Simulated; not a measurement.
# GaNi2Hf, a composed functional: a self-consistent calculation at fixed positions

Program: an electronic-structure code (development build), plane waves with its own PAW datasets. The cell is disordered. It was generated, and needn't be a real material.

## Input

Lengths are in Å, energies in eV and positions fractional. Keys for the starting density, mixing and convergence are left out.

```yaml
crystal:
  lattice:
    - [4.148068, -0.424927, 0.033193]
    - [0.033977, 3.761863, -0.484272]
    - [-0.326934, 0.008061, 3.633244]
  atoms:
    - { symbol: Ga, position: [0.42792, 0.941757, 0.421584] }
    - { symbol: Ni, position: [0.546335, 0.453057, 0.821683] }
    - { symbol: Ni, position: [0.967522, 0.480229, 0.371102] }
    - { symbol: Hf, position: [0.99844, 0.972972, 0.887115] }
kpoints:
  mp_grid: { grid: [4, 5, 5], shift: [0.5, 0.0, 0.0] }
magnetization:
  spin_polarized: false
scf:
  occupations: { method: cold, width: 0.0872 }
  lower_state_search: "off"
hamiltonian:
  pseudopotentials: { kind: paw }
  xc: { exchange: r2scan, correlation: pbe }
basis:
  ecutwfc: 500
```

## Result

- Free energy: -31210.0976 eV per cell, -7802.5244 eV per atom (its zero depends on the PAW datasets)
- Energy extrapolated to zero smearing: -31210.0979 eV per cell
- Valence electrons: 75
- k-points at the start of the run: 50
- Spin: not polarised

Electrons near each atom are the smooth valence density's integral over a sphere (radii in Å: Ga 1.40, Ni 1.38, Hf 1.40). The spheres may overlap, only waves up to 11 Å⁻¹ are summed, and the values aren't ionic charges.

| Atom | Electrons |
|---|---|
| Ga 1 | 12.54 |
| Ni 2 | 17.91 |
| Ni 3 | 17.95 |
| Hf 4 | 24.23 |

Long-wave Fourier components of the smooth valence density, as the integral over the cell of the density times exp(-iG·r), in electrons:

| h k l | d, Å | Re | Im |
|---|---|---|---|
| 1 0 0 | 4.133 | 11.5 | 3.14 |
| 0 1 0 | 3.742 | -0.24 | 0.78 |
| 0 0 1 | 3.603 | 2.13 | 10.5 |
| 1 -1 0 | 2.931 | 5.69 | -12.1 |
| 1 0 -1 | 2.852 | 8.67 | 9.61 |
| 0 1 -1 | 2.789 | 6.71 | -6.04 |
| 1 1 0 | 2.640 | 10.5 | -7.39 |
| 1 0 1 | 2.597 | 1.38 | -2.95 |
| 0 1 1 | 2.437 | 9.57 | 3.15 |
| 1 -1 1 | 2.317 | 36.0 | 26.7 |
| 1 1 -1 | 2.307 | 34.9 | -20.5 |
| 1 -1 -1 | 2.232 | 22.6 | -32.2 |
| 2 0 0 | 2.067 | 35.8 | 4.13 |
| 1 1 1 | 1.988 | 18.2 | 34.8 |

This state isn't known to be the ground state. Spin polarisation was switched off, and a magnetic state may lie much lower.
